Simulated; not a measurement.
# Sm4Cs, r2SCAN +U: a self-consistent calculation at fixed positions

Program: an electronic-structure code (development build), plane waves with its own PAW datasets. The cell is a known structure type with other elements put in, at an estimated volume. It was generated, and needn't be a real material.

## Input

Lengths are in Å, energies in eV and positions fractional. Keys for the starting density, mixing and convergence are left out.

```yaml
crystal:
  lattice:
    - [0.0, 5.07739881, 0.0]
    - [5.07739881, 0.0, 0.0]
    - [2.5386994, 2.5386994, -6.72698162]
  atoms:
    - { symbol: Sm, position: [0.381, 0.381, 0.238], spin: 5.0 }
    - { symbol: Sm, position: [0.619, 0.619, 0.762], spin: 5.0 }
    - { symbol: Cs, position: [0.0, 0.0, 0.0], spin: 0.0 }
    - { symbol: Sm, position: [0.75, 0.25, 0.5], spin: 5.0 }
    - { symbol: Sm, position: [0.25, 0.75, 0.5], spin: 5.0 }
kpoints:
  mp_grid: { grid: [4, 4, 3], shift: [0.0, 0.0, 0.0] }
magnetization:
  spin_polarized: true
scf:
  occupations: { method: fermi_dirac }
hamiltonian:
  pseudopotentials: { kind: paw }
  xc: r2scan
  hubbard: { projectors: atomic, sites: [{ species: Sm, l: f, u_eff: 6.3 }] }
basis:
  ecutwfc: 500
```

## Result

- Free energy: -38712.6509 eV per cell, -7742.5302 eV per atom (its zero depends on the PAW datasets)
- Energy extrapolated to zero smearing: -38712.5741 eV per cell
- Valence electrons: 73
- k-points at the start of the run: 26 (the crystal's symmetry wasn't imposed)
- Spin: collinear
- Total spin moment of the cell: about 30.2 μB

Electrons near each atom are the smooth valence density's integral over a sphere (radii in Å: Sm 1.40, Cs 1.40). The spheres may overlap, only waves up to 11 Å⁻¹ are summed, and the values aren't ionic charges. The spin moments are the program's own, from other spheres that don't overlap.

| Atom | Electrons | Spin moment, μB |
|---|---|---|
| Sm 1 | 14.09 | 6.46 |
| Sm 2 | 14.09 | 6.46 |
| Cs 3 | 6.72 | 0.32 |
| Sm 4 | 14.06 | 6.38 |
| Sm 5 | 14.06 | 6.38 |

Long-wave Fourier components of the smooth valence density, as its integral over the cell times exp(-iG·r), in electrons:

| h k l | d, Å | Re | Im |
|---|---|---|---|
| 0 0 1 | 6.727 | -18.7 | 0.00 |
| 0 1 0 | 4.750 | -12.2 | 0.00 |
| 1 0 0 | 4.750 | -12.2 | 0.00 |
| 0 1 1 | 4.750 | -12.2 | 0.00 |
| 1 0 1 | 4.750 | -12.2 | 0.00 |
| 1 1 1 | 3.590 | 4.18 | 0.00 |
| 1 -1 0 | 3.590 | 4.18 | 0.00 |
| 0 0 2 | 3.364 | 4.01 | 0.00 |
| 0 1 -1 | 3.361 | 15.7 | 0.00 |
| 1 0 -1 | 3.361 | 15.7 | 0.00 |
| 0 1 2 | 3.361 | 15.7 | 0.00 |
| 1 0 2 | 3.361 | 15.7 | 0.00 |
| 1 1 0 | 3.167 | 23.1 | 0.00 |
| 1 -1 1 | 3.167 | 23.1 | 0.00 |

This state isn't known to be the ground state. An open f shell has many self-consistent states, and a run often ends in a higher one.
